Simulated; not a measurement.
# Zr2N2Ag2, r2SCAN: a self-consistent calculation at fixed positions

Program: an electronic-structure code (development build), plane waves with its own PAW datasets. The cell is a known structure type with other elements put in, at an estimated volume. It was generated, and needn't be a real material.

## Input

Lengths are in Å, energies in eV and positions fractional. Keys for the starting density, mixing and convergence are left out.

```yaml
crystal:
  lattice:
    - [3.77975, 0.0, 0.0]
    - [0.0, 3.288456, 0.0]
    - [0.0, 0.0, 7.990187]
  atoms:
    - { symbol: Zr, position: [0.0, 0.5, 0.095] }
    - { symbol: Zr, position: [0.5, 0.0, 0.905] }
    - { symbol: "N", position: [0.0, 0.0, 0.965] }
    - { symbol: "N", position: [0.5, 0.5, 0.035] }
    - { symbol: Ag, position: [0.0, 0.0, 0.35] }
    - { symbol: Ag, position: [0.5, 0.5, 0.65] }
kpoints:
  mp_grid: { grid: [5, 6, 3], shift: [0.5, 0.0, 0.0] }
magnetization:
  spin_polarized: false
scf:
  occupations: { method: fermi_dirac, width: 0.0431 }
  lower_state_search: "off"
hamiltonian:
  pseudopotentials: { kind: paw }
  xc: r2scan
basis:
  ecutwfc: 500
```

## Result

- Free energy: -24367.8834 eV per cell, -4061.3139 eV per atom (its zero depends on the PAW datasets)
- Energy extrapolated to zero smearing: -24367.8789 eV per cell
- Valence electrons: 72
- k-points at the start of the run: 24
- Spin: not polarised

Electrons near each atom are the smooth valence density's integral over a sphere (radii in Å: Zr 1.40, N 1.02, Ag 1.40). The spheres may overlap, only waves up to 11 Å⁻¹ are summed, and the values aren't ionic charges.

| Atom | Electrons |
|---|---|
| Zr 1 | 11.36 |
| Zr 2 | 11.36 |
| N 3 | 5.50 |
| N 4 | 5.50 |
| Ag 5 | 18.13 |
| Ag 6 | 18.13 |

Long-wave Fourier components of the smooth valence density, as its integral over the cell times exp(-iG·r), in electrons:

| h k l | d, Å | Re | Im |
|---|---|---|---|
| 0 0 1 | 7.990 | 5.96 | 0.00 |
| 0 0 2 | 3.995 | 3.85 | 0.00 |
| 1 0 1 | 3.417 | 0.00 | -28.3 |
| 1 0 -1 | 3.417 | 0.00 | 28.3 |
| 0 1 1 | 3.041 | 0.00 | -12.4 |
| 0 1 -1 | 3.041 | 0.00 | 12.4 |
| 1 0 2 | 2.746 | 0.00 | 15.2 |
| 1 0 -2 | 2.746 | 0.00 | -15.2 |
| 0 0 3 | 2.663 | 25.0 | 0.00 |
| 0 1 2 | 2.539 | 0.00 | 32.4 |
| 0 1 -2 | 2.539 | 0.00 | -32.4 |
| 1 1 0 | 2.481 | 18.2 | 0.00 |
| 1 -1 0 | 2.481 | 18.2 | 0.00 |
| 1 1 1 | 2.369 | -13.7 | 0.00 |

This state isn't known to be the ground state.
